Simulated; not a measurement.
# Ba2Cu2Bi2, RPBE: a self-consistent calculation at fixed positions

Program: an electronic-structure code (development build), plane waves with its own PAW datasets. The cell is a known structure type with other elements put in, at an estimated volume. It was generated, and needn't be a real material.

## Input

Lengths are in Å, energies in eV and positions fractional. Keys for the starting density, mixing and convergence are left out.

```yaml
crystal:
  lattice:
    - [4.854962, 0.0, 0.0]
    - [-2.427481, 4.204523, 0.0]
    - [0.0, 0.0, 8.963846]
  atoms:
    - { symbol: Ba, position: [0.0, 0.0, 0.0] }
    - { symbol: Ba, position: [0.0, 0.0, 0.5] }
    - { symbol: Cu, position: [0.3333, 0.6667, 0.25], spin: 1, spin_axis: [-0.63866, -0.4085, 0.6521] }
    - { symbol: Cu, position: [0.6666, 0.3333, 0.75], spin: 1, spin_axis: [-0.98218, -0.0347, 0.18471] }
    - { symbol: Bi, position: [0.3333, 0.6667, 0.75] }
    - { symbol: Bi, position: [0.6666, 0.3333, 0.25] }
kpoints:
  mp_grid: { grid: [4, 4, 2], shift: [0.0, 0.0, 0.0] }
magnetization:
  noncollinear: true
  spin_orbit: false
scf:
  occupations: { method: fermi_dirac, width: 0.039 }
hamiltonian:
  pseudopotentials: { kind: paw }
  xc: rpbe
basis:
  ecutwfc: 420
```

## Result

- Free energy: -50006.4461 eV per cell, -8334.4077 eV per atom (its zero depends on the PAW datasets)
- Energy extrapolated to zero smearing: -50006.4431 eV per cell
- Valence electrons: 88
- k-points at the start of the run: 14
- Spin: spinor wavefunctions, with every site's spin moment under 0.01 μB

Electrons near each atom are the smooth valence density's integral over a sphere (radii in Å: Ba 1.40, Cu 1.40, Bi 1.40). The spheres may overlap, only waves up to 11 Å⁻¹ are summed, and the values aren't ionic charges.

| Atom | Electrons |
|---|---|
| Ba 1 | 7.41 |
| Ba 2 | 7.41 |
| Cu 3 | 18.31 |
| Cu 4 | 18.31 |
| Bi 5 | 12.99 |
| Bi 6 | 12.99 |

Long-wave Fourier components of the smooth valence density, as the integral over the cell of the density times exp(-iG·r), in electrons:

| h k l | d, Å | Re | Im |
|---|---|---|---|
| 0 0 2 | 4.482 | -43.7 | 0.00 |
| 0 1 0 | 4.205 | -16.2 | 0.00 |
| 1 0 0 | 4.205 | -16.2 | -0.01 |
| 1 -1 0 | 4.205 | -16.2 | -0.01 |
| 0 1 1 | 3.807 | 10.5 | 0.00 |
| 0 1 -1 | 3.807 | -10.5 | 0.00 |
| 1 0 1 | 3.807 | -10.5 | 0.00 |
| 1 0 -1 | 3.807 | 10.5 | 0.00 |
| 1 -1 1 | 3.807 | 10.5 | 0.00 |
| 1 -1 -1 | 3.807 | -10.5 | 0.00 |
| 0 1 2 | 3.066 | 29.9 | 0.00 |
| 0 1 -2 | 3.066 | 29.9 | 0.00 |
| 1 0 2 | 3.066 | 29.9 | 0.01 |
| 1 0 -2 | 3.066 | 29.9 | 0.01 |

This state isn't known to be the ground state.
